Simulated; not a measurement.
# Rb2NaCrF6, a composed functional: a self-consistent calculation at fixed positions

Program: an electronic-structure code (development build), plane waves with its own PAW datasets. The cell is strained, with displaced atoms. It was generated, and needn't be a real material.

## Input

Lengths are in Å, energies in eV and positions fractional. Keys for the starting density, mixing and convergence are left out.

```yaml
crystal:
  lattice:
    - [0.066556, 4.291037, 4.611734]
    - [4.31008, 0.083077, 4.595213]
    - [4.25265, 4.217086, 0.140507]
  atoms:
    - { symbol: Rb, position: [0.246699, 0.251135, 0.251439] }
    - { symbol: Rb, position: [0.752483, 0.755462, 0.75504] }
    - { symbol: Na, position: [0.492831, 0.500802, 0.500043] }
    - { symbol: Cr, position: [0.981938, 0.997777, 0.011329] }
    - { symbol: F, position: [0.777396, 0.228385, 0.224064] }
    - { symbol: F, position: [0.226067, 0.761849, 0.240068] }
    - { symbol: F, position: [0.243675, 0.757401, 0.773075] }
    - { symbol: F, position: [0.773453, 0.21942, 0.784321] }
    - { symbol: F, position: [0.228883, 0.232161, 0.766947] }
    - { symbol: F, position: [0.780171, 0.768815, 0.223891] }
kpoints:
  mp_grid: { grid: [4, 4, 4], shift: [0.0, 0.5, 0.5] }
magnetization:
  spin_polarized: false
scf:
  occupations: { method: fermi_dirac }
  lower_state_search: "off"
hamiltonian:
  pseudopotentials: { kind: paw }
  xc:
    exchange: { pbe: { weight: 1.0, kappa: 0.862, mu: 0.1723 } }
    correlation: { pbe: { weight: 1.0, beta: 0.0764 } }
basis:
  ecutwfc: 420
```

## Result

- Free energy: -16146.3754 eV per cell, -1614.6375 eV per atom (its zero depends on the PAW datasets)
- Energy extrapolated to zero smearing: -16146.1707 eV per cell
- Valence electrons: 83
- k-points at the start of the run: 32
- Spin: not polarised

Electrons near each atom are the smooth valence density's integral over a sphere (radii in Å: Rb 1.40, Na 1.40, Cr 1.40, F 0.96). The spheres may overlap, only waves up to 11 Å⁻¹ are summed, and the values aren't ionic charges.

| Atom | Electrons |
|---|---|
| Rb 1 | 7.46 |
| Rb 2 | 7.46 |
| Na 3 | 8.36 |
| Cr 4 | 13.98 |
| F 5 | 6.71 |
| F 6 | 6.70 |
| F 7 | 6.69 |
| F 8 | 6.73 |
| F 9 | 6.67 |
| F 10 | 6.69 |

Long-wave Fourier components of the smooth valence density, as the integral over the cell of the density times exp(-iG·r), in electrons:

| h k l | d, Å | Re | Im |
|---|---|---|---|
| 1 1 1 | 5.101 | 8.99 | 0.25 |
| 1 0 0 | 5.001 | 9.42 | 0.68 |
| 0 1 0 | 4.976 | 8.42 | 0.38 |
| 0 0 1 | 4.892 | 9.45 | -0.84 |
| 1 1 0 | 4.530 | 19.7 | 2.85 |
| 0 1 1 | 4.247 | 19.6 | -0.75 |
| 1 0 1 | 4.210 | 19.8 | 1.20 |
| 1 2 1 | 3.143 | 14.4 | 0.57 |
| 2 1 1 | 3.141 | 14.6 | 1.48 |
| 1 0 -1 | 3.055 | 14.1 | 4.53 |
| 0 1 -1 | 3.030 | 14.1 | 0.05 |
| 1 1 2 | 2.992 | 14.1 | 0.94 |
| 1 -1 0 | 2.988 | 13.8 | 2.98 |
| 2 2 1 | 2.747 | 1.53 | 1.25 |

This state isn't known to be the ground state. Spin polarisation was switched off, and a magnetic state may lie much lower.
